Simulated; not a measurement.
# PdRb2Br6, r2SCAN: a self-consistent calculation at fixed positions

Program: an electronic-structure code (development build), plane waves with its own PAW datasets. The cell is strained, with displaced atoms. It was generated, and needn't be a real material.

## Input

Lengths are in Å, energies in eV and positions fractional. Keys for the starting density, mixing and convergence are left out.

```yaml
crystal:
  lattice:
    - [-0.043279, 4.973494, 4.93546]
    - [4.928694, -0.031764, 4.923945]
    - [4.875311, 4.908596, 0.021619]
  atoms:
    - { symbol: Pd, position: [0.029307, 0.004725, 0.986521] }
    - { symbol: Rb, position: [0.220164, 0.276661, 0.287876] }
    - { symbol: Rb, position: [0.712248, 0.755428, 0.801394] }
    - { symbol: Br, position: [0.74532, 0.217896, 0.278383] }
    - { symbol: Br, position: [0.254611, 0.759415, 0.200593] }
    - { symbol: Br, position: [0.185356, 0.724405, 0.814949] }
    - { symbol: Br, position: [0.719138, 0.249179, 0.73124] }
    - { symbol: Br, position: [0.229453, 0.260079, 0.720633] }
    - { symbol: Br, position: [0.812153, 0.747785, 0.233298] }
kpoints:
  mp_grid: { grid: [3, 3, 3], shift: [0.0, 0.0, 0.0] }
magnetization:
  spin_polarized: false
scf:
  occupations: { method: fermi_dirac }
  lower_state_search: "off"
hamiltonian:
  pseudopotentials: { kind: paw }
  xc: r2scan
basis:
  ecutwfc: 500
```

## Result

- Free energy: -30305.7237 eV per cell, -3367.3026 eV per atom (its zero depends on the PAW datasets)
- Energy extrapolated to zero smearing: -30305.7122 eV per cell
- Valence electrons: 78
- k-points at the start of the run: 14
- Spin: not polarised

Electrons near each atom are the smooth valence density's integral over a sphere (radii in Å: Pd 1.40, Rb 1.40, Br 1.40). The spheres may overlap, only waves up to 11 Å⁻¹ are summed, and the values aren't ionic charges.

| Atom | Electrons |
|---|---|
| Pd 1 | 17.86 |
| Rb 2 | 7.52 |
| Rb 3 | 7.50 |
| Br 4 | 6.13 |
| Br 5 | 6.37 |
| Br 6 | 6.25 |
| Br 7 | 6.07 |
| Br 8 | 6.31 |
| Br 9 | 6.25 |

Long-wave Fourier components of the smooth valence density, as its integral over the cell times exp(-iG·r), in electrons:

| h k l | d, Å | Re | Im |
|---|---|---|---|
| 1 0 0 | 5.742 | 18.6 | -2.84 |
| 0 1 0 | 5.724 | 14.9 | -0.44 |
| 1 1 1 | 5.676 | 17.9 | -2.28 |
| 0 0 1 | 5.642 | 17.9 | 1.00 |
| 1 0 1 | 4.956 | 12.0 | -4.23 |
| 0 1 1 | 4.923 | 12.9 | 9.80 |
| 1 1 0 | 4.919 | 11.2 | 1.33 |
| 1 -1 0 | 3.527 | 14.5 | -0.70 |
| 2 1 1 | 3.503 | 15.6 | -2.97 |
| 1 2 1 | 3.483 | 14.9 | -4.77 |
| 0 1 -1 | 3.479 | 14.4 | 6.49 |
| 1 0 -1 | 3.476 | 14.9 | -1.10 |
| 1 1 2 | 3.459 | 14.7 | -5.97 |
| 2 0 1 | 3.006 | 16.3 | -3.11 |

This state isn't known to be the ground state.
